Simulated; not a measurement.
# Pd12Nd4, a composed functional: a self-consistent calculation at fixed positions

Program: an electronic-structure code (development build), plane waves with its own PAW datasets. The cell is a slab in vacuum. It was generated, and needn't be a real material.

## Input

Lengths are in Å, energies in eV and positions fractional. Keys for the starting density, mixing and convergence are left out.

```yaml
crystal:
  lattice:
    - [4.21272, 0.0, 0.0]
    - [0.154994, 4.127087, 0.0]
    - [0.0, 0.0, 31.73193283]
  atoms:
    - { symbol: Pd, position: [0.508398, 0.453275, 0.33917598] }
    - { symbol: Pd, position: [0.490868, 0.397008, 0.47419432] }
    - { symbol: Pd, position: [0.444798, 0.276928, 0.60346725] }
    - { symbol: Pd, position: [0.47831, 0.21468, 0.73213104] }
    - { symbol: Pd, position: [0.986203, 0.499257, 0.2745154] }
    - { symbol: Pd, position: [0.97837, 0.451257, 0.40582135] }
    - { symbol: Pd, position: [0.046757, 0.294539, 0.53396059] }
    - { symbol: Pd, position: [0.017551, 0.340154, 0.66680971] }
    - { symbol: Pd, position: [0.548605, 0.003842, 0.26786897] }
    - { symbol: Pd, position: [0.524249, 0.927886, 0.40859972] }
    - { symbol: Pd, position: [0.500834, 0.880295, 0.5414133] }
    - { symbol: Pd, position: [0.444196, 0.749594, 0.67160079] }
    - { symbol: Nd, position: [0.941847, 0.007206, 0.33279943] }
    - { symbol: Nd, position: [0.004974, 0.877334, 0.47060714] }
    - { symbol: Nd, position: [0.953831, 0.822116, 0.60434374] }
    - { symbol: Nd, position: [0.015395, 0.722348, 0.7320955] }
kpoints:
  mp_grid: { grid: [4, 4, 1], shift: [0.5, 0.0, 0.0] }
magnetization:
  spin_polarized: false
scf:
  occupations: { method: fermi_dirac }
  lower_state_search: "off"
hamiltonian:
  pseudopotentials: { kind: paw }
  xc:
    exchange: { pbe: { weight: 1.0, kappa: 0.745, mu: 0.166 } }
    correlation: { pbe: { weight: 1.0, beta: 0.0701 } }
efield:
  axis: 3
  dipole_correction: true
  amplitude: -0.037
basis:
  ecutwfc: 420
```

## Result

- Free energy: -112238.5847 eV per cell, -7014.9115 eV per atom (its zero depends on the PAW datasets)
- Energy extrapolated to zero smearing: -112237.3571 eV per cell
- Valence electrons: 272
- k-points at the start of the run: 8
- Spin: not polarised

Electrons near each atom are the smooth valence density's integral over a sphere (radii in Å: Pd 1.40, Nd 1.40). The spheres may overlap, only waves up to 11 Å⁻¹ are summed, and the values aren't ionic charges.

| Atom | Electrons |
|---|---|
| Pd 1 | 17.28 |
| Pd 2 | 17.28 |
| Pd 3 | 17.36 |
| Pd 4 | 17.27 |
| Pd 5 | 17.18 |
| Pd 6 | 17.24 |
| Pd 7 | 17.37 |
| Pd 8 | 17.45 |
| Pd 9 | 17.13 |
| Pd 10 | 17.24 |
| Pd 11 | 17.36 |
| Pd 12 | 17.41 |
| Nd 13 | 11.75 |
| Nd 14 | 11.73 |
| Nd 15 | 11.69 |
| Nd 16 | 11.70 |

Long-wave Fourier components of the smooth valence density, as its integral over the cell times exp(-iG·r), in electrons:

| h k l | d, Å | Re | Im |
|---|---|---|---|
| 0 0 1 | 31.732 | -164 | 2.72 |
| 0 0 2 | 15.866 | -14.8 | -3.33 |
| 0 0 3 | 10.577 | 53.3 | 1.41 |
| 0 0 4 | 7.933 | 17.5 | 2.68 |
| 0 0 5 | 6.346 | -35.6 | -5.11 |
| 0 0 6 | 5.289 | -15.0 | -1.05 |
| 0 0 7 | 4.533 | 28.8 | 13.9 |
| 1 0 0 | 4.210 | -20.0 | -3.02 |
| 1 0 1 | 4.173 | 33.6 | 0.43 |
| 1 0 -1 | 4.173 | -9.83 | 7.81 |
| 0 1 0 | 4.127 | -8.24 | -17.9 |
| 0 1 1 | 4.093 | 8.21 | 14.1 |
| 0 1 -1 | 4.093 | 1.54 | 8.78 |
| 1 0 2 | 4.069 | -17.7 | -4.12 |

This state isn't known to be the ground state.
